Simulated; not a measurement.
# Ga2O4Cu2, PBE +U: a self-consistent calculation at fixed positions

Program: an electronic-structure code (development build), plane waves with its own PAW datasets. The cell matches entry 1537363 of the Crystallography Open Database, at 1.002 times its volume per atom.

## Input

Lengths are in Å, energies in eV and positions fractional. Keys for the starting density, mixing and convergence are left out.

```yaml
crystal:
  lattice:
    - [11.16910726, 2.93015906, 0.0]
    - [10.40039235, 4.29440442, 2.59319472]
    - [11.16910726, 1.36424535, 2.59319472]
  atoms:
    - { symbol: Ga, position: [0.25, 0.25, 0.25] }
    - { symbol: Ga, position: [0.75, 0.75, 0.75] }
    - { symbol: O, position: [0.055, 0.055, 0.055] }
    - { symbol: O, position: [0.555, 0.555, 0.555] }
    - { symbol: O, position: [0.445, 0.445, 0.445] }
    - { symbol: O, position: [0.945, 0.945, 0.945] }
    - { symbol: Cu, position: [0.0, 0.0, 0.0] }
    - { symbol: Cu, position: [0.5, 0.5, 0.5] }
kpoints:
  mp_grid: { grid: [7, 7, 7], shift: [0.0, 0.0, 0.0] }
magnetization:
  spin_polarized: true
scf:
  occupations: { method: fermi_dirac, width: 0.0267 }
hamiltonian:
  pseudopotentials: { kind: paw }
  xc: pbe
  hubbard:
    projectors: all-electron-ortho-atomic
    sites: [{ species: Cu, l: d, u: 4.69, j: 0.4 }]
basis:
  ecutwfc: 420
```

## Result

- Free energy: -23085.5302 eV per cell, -2885.6913 eV per atom (its zero depends on the PAW datasets)
- Energy extrapolated to zero smearing: -23085.5302 eV per cell
- Valence electrons: 88
- k-points at the start of the run: 44
- Spin: collinear, with every site's spin moment under 0.01 μB

Electrons near each atom are the smooth valence density's integral over a sphere (radii in Å: Ga 1.40, O 0.95, Cu 1.40). The spheres may overlap, only waves up to 11 Å⁻¹ are summed, and the values aren't ionic charges.

| Atom | Electrons |
|---|---|
| Ga 1 | 12.83 |
| Ga 2 | 12.83 |
| O 3 | 5.76 |
| O 4 | 5.76 |
| O 5 | 5.76 |
| O 6 | 5.76 |
| Cu 7 | 18.81 |
| Cu 8 | 18.81 |

Long-wave Fourier components of the smooth valence density, as its integral over the cell times exp(-iG·r), in electrons:

| h k l | d, Å | Re | Im |
|---|---|---|---|
| 2 2 2 | 5.707 | 1.40 | 0.00 |
| 4 4 4 | 2.853 | 36.9 | 0.00 |
| 1 1 0 | 2.593 | 22.9 | 0.00 |
| 1 0 1 | 2.593 | 22.9 | 0.00 |
| 0 1 1 | 2.593 | 22.9 | 0.00 |
| 1 1 2 | 2.508 | 45.8 | 0.00 |
| 1 2 1 | 2.508 | 45.8 | 0.00 |
| 2 1 1 | 2.508 | 45.8 | 0.00 |
| 3 3 2 | 2.237 | 27.0 | 0.00 |
| 3 2 3 | 2.237 | 27.0 | 0.00 |
| 2 3 3 | 2.237 | 27.0 | 0.00 |
| 3 3 4 | 2.083 | -2.96 | 0.00 |
| 3 4 3 | 2.083 | -2.96 | 0.00 |
| 4 3 3 | 2.083 | -2.96 | 0.00 |

This state isn't known to be the ground state.
